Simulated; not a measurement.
# Hg2Cs4Se4, PBE: a self-consistent calculation at fixed positions

Program: an electronic-structure code (development build), plane waves with its own PAW datasets. The cell is strained, with displaced atoms. It was generated, and needn't be a real material.

## Input

Lengths are in Å, energies in eV and positions fractional. Keys for the starting density, mixing and convergence are left out.

```yaml
crystal:
  lattice:
    - [8.301024, 0.048863, 0.181861]
    - [0.06167, 10.320591, 0.251747]
    - [0.104678, 0.114812, 4.664569]
  atoms:
    - { symbol: Hg, position: [0.511158, 0.500277, 0.010859] }
    - { symbol: Hg, position: [0.985362, 0.999393, 0.023592] }
    - { symbol: Cs, position: [0.377326, 0.834557, 0.513971] }
    - { symbol: Cs, position: [0.60438, 0.16313, 0.531128] }
    - { symbol: Cs, position: [0.901598, 0.662152, 0.473797] }
    - { symbol: Cs, position: [0.111952, 0.340631, 0.487609] }
    - { symbol: Se, position: [0.23219, 0.598821, 0.994658] }
    - { symbol: Se, position: [0.755064, 0.407949, 0.984325] }
    - { symbol: Se, position: [0.735955, 0.92284, 0.985809] }
    - { symbol: Se, position: [0.279003, 0.097303, 0.991302] }
kpoints:
  mp_grid: { grid: [2, 2, 4], shift: [0.5, 0.5, 0.5] }
magnetization:
  spin_polarized: false
scf:
  occupations: { method: fermi_dirac }
  lower_state_search: "off"
hamiltonian:
  pseudopotentials: { kind: paw }
  xc: pbe
basis:
  ecutwfc: 420
```

## Result

- Free energy: -72194.1466 eV per cell, -7219.4147 eV per atom (its zero depends on the PAW datasets)
- Energy extrapolated to zero smearing: -72194.1466 eV per cell
- Valence electrons: 140
- k-points at the start of the run: 8
- Spin: not polarised

Electrons near each atom are the smooth valence density's integral over a sphere (radii in Å: Hg 1.40, Cs 1.40, Se 1.40). The spheres may overlap, only waves up to 11 Å⁻¹ are summed, and the values aren't ionic charges.

| Atom | Electrons |
|---|---|
| Hg 1 | 18.78 |
| Hg 2 | 18.73 |
| Cs 3 | 6.70 |
| Cs 4 | 6.71 |
| Cs 5 | 6.70 |
| Cs 6 | 6.70 |
| Se 7 | 15.01 |
| Se 8 | 15.24 |
| Se 9 | 15.21 |
| Se 10 | 14.94 |

Long-wave Fourier components of the smooth valence density, as its integral over the cell times exp(-iG·r), in electrons:

| h k l | d, Å | Re | Im |
|---|---|---|---|
| 0 1 0 | 10.311 | 0.54 | -0.91 |
| 1 0 0 | 8.294 | -1.46 | 2.03 |
| 1 1 0 | 6.495 | 21.3 | 3.56 |
| 1 -1 0 | 6.431 | 17.4 | -1.29 |
| 0 2 0 | 5.155 | 45.7 | -2.04 |
| 0 0 1 | 4.657 | 64.6 | 0.43 |
| 1 2 0 | 4.399 | -37.1 | 7.69 |
| 1 -2 0 | 4.359 | 35.7 | 6.30 |
| 0 1 1 | 4.324 | 1.93 | -0.63 |
| 0 1 -1 | 4.169 | -0.40 | -1.21 |
| 2 0 0 | 4.147 | -17.0 | 0.91 |
| 1 0 1 | 4.139 | -3.18 | 0.06 |
| 1 0 -1 | 3.987 | -1.02 | 6.53 |
| 1 1 1 | 3.907 | 33.3 | -0.31 |

This state isn't known to be the ground state.
